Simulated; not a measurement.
# Dy4InGe4Ni2, r2SCAN: a self-consistent calculation at fixed positions

Program: an electronic-structure code (development build), plane waves with its own PAW datasets. The cell is strained, with displaced atoms. It was generated, and needn't be a real material.

## Input

Lengths are in Å, energies in eV and positions fractional. Keys for the starting density, mixing and convergence are left out.

```yaml
crystal:
  lattice:
    - [0.013049, 4.250345, -0.016292]
    - [7.52134, -2.101345, -0.031823]
    - [2.219161, 0.032585, -6.441731]
  atoms:
    - { symbol: Dy, position: [0.363882, 0.81605, 0.403404] }
    - { symbol: Dy, position: [0.586803, 0.169154, 0.615023] }
    - { symbol: Dy, position: [0.342249, 0.699801, 0.933754] }
    - { symbol: Dy, position: [0.659611, 0.309219, 0.07196] }
    - { symbol: In, position: [0.019705, 0.986788, 0.999382] }
    - { symbol: Ge, position: [0.186115, 0.399479, 0.714743] }
    - { symbol: Ge, position: [0.767753, 0.591581, 0.279544] }
    - { symbol: Ge, position: [0.02942, 0.136993, 0.357909] }
    - { symbol: Ge, position: [0.954259, 0.881521, 0.657858] }
    - { symbol: Ni, position: [0.216728, 0.431093, 0.346373] }
    - { symbol: Ni, position: [0.770945, 0.564278, 0.653273] }
kpoints:
  mp_grid: { grid: [5, 3, 3], shift: [0.5, 0.5, 0.0] }
magnetization:
  spin_polarized: false
scf:
  occupations: { method: fermi_dirac }
  lower_state_search: standard
hamiltonian:
  pseudopotentials: { kind: paw }
  xc: r2scan
basis:
  ecutwfc: 500
```

## Result

- Free energy: -76975.4625 eV per cell, -6997.7693 eV per atom (its zero depends on the PAW datasets)
- Energy extrapolated to zero smearing: -76974.8732 eV per cell
- Valence electrons: 185
- k-points at the start of the run: 23
- Spin: not polarised

Electrons near each atom are the smooth valence density's integral over a sphere (radii in Å: Dy 1.40, In 1.40, Ge 1.40, Ni 1.38). The spheres may overlap, only waves up to 11 Å⁻¹ are summed, and the values aren't ionic charges.

| Atom | Electrons |
|---|---|
| Dy 1 | 17.97 |
| Dy 2 | 18.02 |
| Dy 3 | 17.95 |
| Dy 4 | 17.92 |
| In 5 | 11.59 |
| Ge 6 | 13.21 |
| Ge 7 | 13.25 |
| Ge 8 | 13.53 |
| Ge 9 | 13.48 |
| Ni 10 | 18.04 |
| Ni 11 | 17.88 |

Long-wave Fourier components of the smooth valence density, as its integral over the cell times exp(-iG·r), in electrons:

| h k l | d, Å | Re | Im |
|---|---|---|---|
| 0 1 0 | 7.104 | -19.0 | -0.05 |
| 0 0 1 | 6.430 | -23.8 | 1.72 |
| 0 1 1 | 5.820 | -6.65 | 5.61 |
| 0 1 -1 | 4.135 | 6.43 | -1.90 |
| 1 0 0 | 4.076 | 2.84 | -2.49 |
| 1 -1 0 | 4.068 | -2.72 | -2.23 |
| 0 2 1 | 3.664 | -7.22 | 4.84 |
| 1 0 1 | 3.614 | -13.7 | 1.61 |
| 1 -1 -1 | 3.582 | -13.4 | -1.81 |
| 0 2 0 | 3.552 | -3.60 | 2.16 |
| 0 1 2 | 3.378 | 2.96 | 3.38 |
| 1 -1 1 | 3.310 | 7.65 | -2.80 |
| 1 0 -1 | 3.293 | 3.89 | 1.74 |
| 0 0 2 | 3.215 | -3.39 | -1.39 |

This state isn't known to be the ground state.
